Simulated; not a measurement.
# Ru4As8, r2SCAN: a self-consistent calculation at fixed positions

Program: an electronic-structure code (development build), plane waves with its own PAW datasets. The cell is a known structure type with other elements put in, at an estimated volume. It was generated, and needn't be a real material.

## Input

Lengths are in Å, energies in eV and positions fractional. Keys for the starting density, mixing and convergence are left out.

```yaml
crystal:
  lattice:
    - [5.955296, 0.0, 0.0]
    - [0.0, 5.97182, 0.0]
    - [-2.385964, 0.0, 5.567689]
  atoms:
    - { symbol: Ru, position: [0.282, 0.0, 0.293] }
    - { symbol: Ru, position: [0.718, 0.5, 0.207] }
    - { symbol: Ru, position: [0.718, 0.0, 0.707] }
    - { symbol: Ru, position: [0.282, 0.5, 0.793] }
    - { symbol: As, position: [0.338, 0.366, 0.182] }
    - { symbol: As, position: [0.662, 0.866, 0.318] }
    - { symbol: As, position: [0.662, 0.634, 0.818] }
    - { symbol: As, position: [0.338, 0.134, 0.682] }
    - { symbol: As, position: [0.151, 0.625, 0.37] }
    - { symbol: As, position: [0.849, 0.125, 0.13] }
    - { symbol: As, position: [0.849, 0.375, 0.63] }
    - { symbol: As, position: [0.151, 0.875, 0.87] }
kpoints:
  mp_grid: { grid: [4, 3, 3], shift: [0.0, 0.0, 0.5] }
magnetization:
  spin_polarized: false
scf:
  occupations: { method: fermi_dirac, width: 0.0221 }
  lower_state_search: "off"
hamiltonian:
  pseudopotentials: { kind: paw }
  xc: r2scan
basis:
  ecutwfc: 500
```

## Result

- Free energy: -62482.1952 eV per cell, -5206.8496 eV per atom (its zero depends on the PAW datasets)
- Energy extrapolated to zero smearing: -62482.1914 eV per cell
- Valence electrons: 184
- k-points at the start of the run: 14
- Spin: not polarised

Electrons near each atom are the smooth valence density's integral over a sphere (radii in Å: Ru 1.40, As 1.40). The spheres may overlap, only waves up to 11 Å⁻¹ are summed, and the values aren't ionic charges.

| Atom | Electrons |
|---|---|
| Ru 1 | 15.67 |
| Ru 2 | 15.67 |
| Ru 3 | 15.67 |
| Ru 4 | 15.67 |
| As 5 | 14.54 |
| As 6 | 14.54 |
| As 7 | 14.54 |
| As 8 | 14.54 |
| As 9 | 14.30 |
| As 10 | 14.30 |
| As 11 | 14.30 |
| As 12 | 14.30 |

Long-wave Fourier components of the smooth valence density, as the integral over the cell of the density times exp(-iG·r), in electrons:

| h k l | d, Å | Re | Im |
|---|---|---|---|
| 1 0 0 | 5.474 | -7.88 | 0.00 |
| 0 1 1 | 4.072 | -3.07 | 0.00 |
| 0 1 -1 | 4.072 | -3.07 | 0.00 |
| 1 1 0 | 4.035 | -2.84 | 0.00 |
| 1 -1 0 | 4.035 | 2.84 | 0.00 |
| 1 1 -1 | 3.840 | 23.1 | 0.00 |
| 1 -1 -1 | 3.840 | 23.1 | 0.00 |
| 1 0 -2 | 3.005 | -7.30 | 0.00 |
| 0 2 0 | 2.986 | 34.1 | 0.00 |
| 1 1 1 | 2.893 | 19.9 | 0.00 |
| 1 -1 1 | 2.893 | 19.9 | 0.00 |
| 0 0 2 | 2.784 | -58.5 | 0.00 |
| 2 0 0 | 2.737 | -61.7 | 0.00 |
| 1 1 -2 | 2.685 | 18.4 | 0.00 |

This state isn't known to be the ground state.
